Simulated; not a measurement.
# C2H6, r2SCAN: a self-consistent calculation at fixed positions

Program: an electronic-structure code (development build), plane waves with its own PAW datasets. The system is an isolated atom, molecule or cluster in a periodic box.

## Input

Lengths are in Å, energies in eV and positions fractional. Keys for the starting density, mixing and convergence are left out.

```yaml
crystal:
  lattice:
    - [10.0181, 0.0, 0.0]
    - [0.0, 10.62279, 0.0]
    - [0.0, 0.0, 9.734174]
  atoms:
    - { symbol: C, position: [0.542896551, 0.427086607, 0.469729359] }
    - { symbol: C, position: [0.473506383, 0.566236646, 0.530262599] }
    - { symbol: H, position: [0.60506029, 0.440503658, 0.406459305] }
    - { symbol: H, position: [0.438699117, 0.386904588, 0.407313604] }
    - { symbol: H, position: [0.553410776, 0.372458243, 0.552729063] }
    - { symbol: H, position: [0.562049647, 0.591407685, 0.593540695] }
    - { symbol: H, position: [0.39493971, 0.53172543, 0.591531047] }
    - { symbol: H, position: [0.446306766, 0.627541757, 0.440167091] }
kpoints:
  mp_grid: { grid: [1, 1, 1], shift: [0.0, 0.0, 0.0] }
magnetization:
  spin_polarized: false
scf:
  occupations: { method: fixed }
  lower_state_search: "off"
hamiltonian:
  pseudopotentials: { kind: paw }
  xc: r2scan
basis:
  ecutwfc: 500
```

## Result

- Free energy: -598.2620 eV per cell, -74.7827 eV per atom (its zero depends on the PAW datasets)
- Valence electrons: 14
- k-points at the start of the run: 1
- Spin: not polarised

Electrons near each atom are the smooth valence density's integral over a sphere (radii in Å: C 1.06, H 0.66). The spheres may overlap, only waves up to 11 Å⁻¹ are summed, and the values aren't ionic charges.

| Atom | Electrons |
|---|---|
| C 1 | 4.57 |
| C 2 | 4.39 |
| H 3 | 1.18 |
| H 4 | 0.70 |
| H 5 | 1.00 |
| H 6 | 0.85 |
| H 7 | 0.93 |
| H 8 | 0.83 |

Long-wave Fourier components of the smooth valence density, as its integral over the cell times exp(-iG·r), in electrons:

| h k l | d, Å | Re | Im |
|---|---|---|---|
| 0 1 0 | 10.623 | -11.7 | -0.41 |
| 1 0 0 | 10.018 | -12.6 | 0.37 |
| 0 0 1 | 9.734 | -12.5 | -0.06 |
| 1 1 0 | 7.288 | 11.5 | 0.01 |
| 1 -1 0 | 7.288 | 9.43 | -0.64 |
| 0 1 1 | 7.177 | 9.33 | 0.33 |
| 0 1 -1 | 7.177 | 11.5 | 0.40 |
| 1 0 1 | 6.981 | 11.6 | -0.32 |
| 1 0 -1 | 6.981 | 10.9 | -0.40 |
| 1 1 1 | 5.834 | -9.76 | -0.01 |
| 1 1 -1 | 5.834 | -10.9 | 0.04 |
| 1 -1 1 | 5.834 | -9.75 | 0.68 |
| 1 -1 -1 | 5.834 | -7.08 | 0.48 |
| 0 2 0 | 5.311 | 6.16 | 0.51 |

This state isn't known to be the ground state.
